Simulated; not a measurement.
# Ru8Ho4Si8, PBE: a self-consistent calculation at fixed positions

Program: an electronic-structure code (development build), plane waves with its own PAW datasets. The cell is a slab in vacuum. It was generated, and needn't be a real material.

## Input

Lengths are in Å, energies in eV and positions fractional. Keys for the starting density, mixing and convergence are left out.

```yaml
crystal:
  lattice:
    - [5.51107, 0.0, 0.0]
    - [0.168208, -5.810005, 0.0]
    - [0.0, 0.0, 18.707729]
  atoms:
    - { symbol: Ru, position: [0.738933, 0.66698, 0.116788] }
    - { symbol: Ru, position: [0.992945, 0.178967, 0.250754] }
    - { symbol: Ru, position: [0.275606, 0.667183, 0.380165] }
    - { symbol: Ru, position: [0.571904, 0.171447, 0.510233] }
    - { symbol: Ru, position: [0.729583, 0.175745, 0.116482] }
    - { symbol: Ru, position: [0.995856, 0.684155, 0.249782] }
    - { symbol: Ru, position: [0.275599, 0.17663, 0.379988] }
    - { symbol: Ru, position: [0.556142, 0.641545, 0.515147] }
    - { symbol: Ho, position: [0.232096, 0.43439, 0.114398] }
    - { symbol: Ho, position: [0.498453, 0.928155, 0.247333] }
    - { symbol: Ho, position: [0.757267, 0.426412, 0.37909] }
    - { symbol: Ho, position: [0.024781, 0.941905, 0.506484] }
    - { symbol: Si, position: [0.411121, 0.930439, 0.083401] }
    - { symbol: Si, position: [0.700267, 0.416236, 0.213347] }
    - { symbol: Si, position: [0.974829, 0.912739, 0.346233] }
    - { symbol: Si, position: [0.221945, 0.421816, 0.484386] }
    - { symbol: Si, position: [0.782841, 0.421588, 0.019761] }
    - { symbol: Si, position: [0.063715, 0.916941, 0.150888] }
    - { symbol: Si, position: [0.30472, 0.418493, 0.27991] }
    - { symbol: Si, position: [0.591551, 0.910502, 0.413873] }
kpoints:
  mp_grid: { grid: [3, 3, 1], shift: [0.5, 0.0, 0.0] }
magnetization:
  spin_polarized: false
scf:
  occupations: { method: fermi_dirac }
  lower_state_search: "off"
hamiltonian:
  pseudopotentials: { kind: paw }
  xc: pbe
basis:
  ecutwfc: 420
```

## Result

- Free energy: -97390.3005 eV per cell, -4869.5150 eV per atom (its zero depends on the PAW datasets)
- Energy extrapolated to zero smearing: -97388.7762 eV per cell
- Valence electrons: 244
- k-points at the start of the run: 5
- Spin: not polarised

Electrons near each atom are the smooth valence density's integral over a sphere (radii in Å: Ru 1.40, Ho 1.40, Si 1.40). The spheres may overlap, only waves up to 11 Å⁻¹ are summed, and the values aren't ionic charges.

| Atom | Electrons |
|---|---|
| Ru 1 | 15.47 |
| Ru 2 | 15.65 |
| Ru 3 | 15.57 |
| Ru 4 | 15.14 |
| Ru 5 | 15.49 |
| Ru 6 | 15.66 |
| Ru 7 | 15.51 |
| Ru 8 | 15.06 |
| Ho 9 | 18.95 |
| Ho 10 | 18.99 |
| Ho 11 | 18.99 |
| Ho 12 | 18.97 |
| Si 13 | 3.53 |
| Si 14 | 4.30 |
| Si 15 | 4.30 |
| Si 16 | 3.68 |
| Si 17 | 3.32 |
| Si 18 | 4.01 |
| Si 19 | 4.13 |
| Si 20 | 3.99 |

Long-wave Fourier components of the smooth valence density, as its integral over the cell times exp(-iG·r), in electrons:

| h k l | d, Å | Re | Im |
|---|---|---|---|
| 0 0 1 | 18.708 | -50.5 | -138 |
| 0 0 2 | 9.354 | 9.72 | -7.00 |
| 0 0 3 | 6.236 | -43.7 | -23.3 |
| 0 1 0 | 5.810 | -2.78 | -2.86 |
| 0 1 1 | 5.549 | -17.4 | 0.79 |
| 0 1 -1 | 5.549 | -12.3 | -10.0 |
| 1 0 0 | 5.509 | -2.47 | 8.46 |
| 1 0 1 | 5.284 | 9.05 | 0.54 |
| 1 0 -1 | 5.284 | 8.95 | 16.5 |
| 0 1 2 | 4.935 | -2.64 | -4.69 |
| 0 1 -2 | 4.935 | -6.03 | -3.53 |
| 1 0 2 | 4.747 | 0.99 | 7.12 |
| 1 0 -2 | 4.747 | -34.9 | 6.00 |
| 0 0 4 | 4.677 | 1.16 | -14.5 |

This state isn't known to be the ground state.
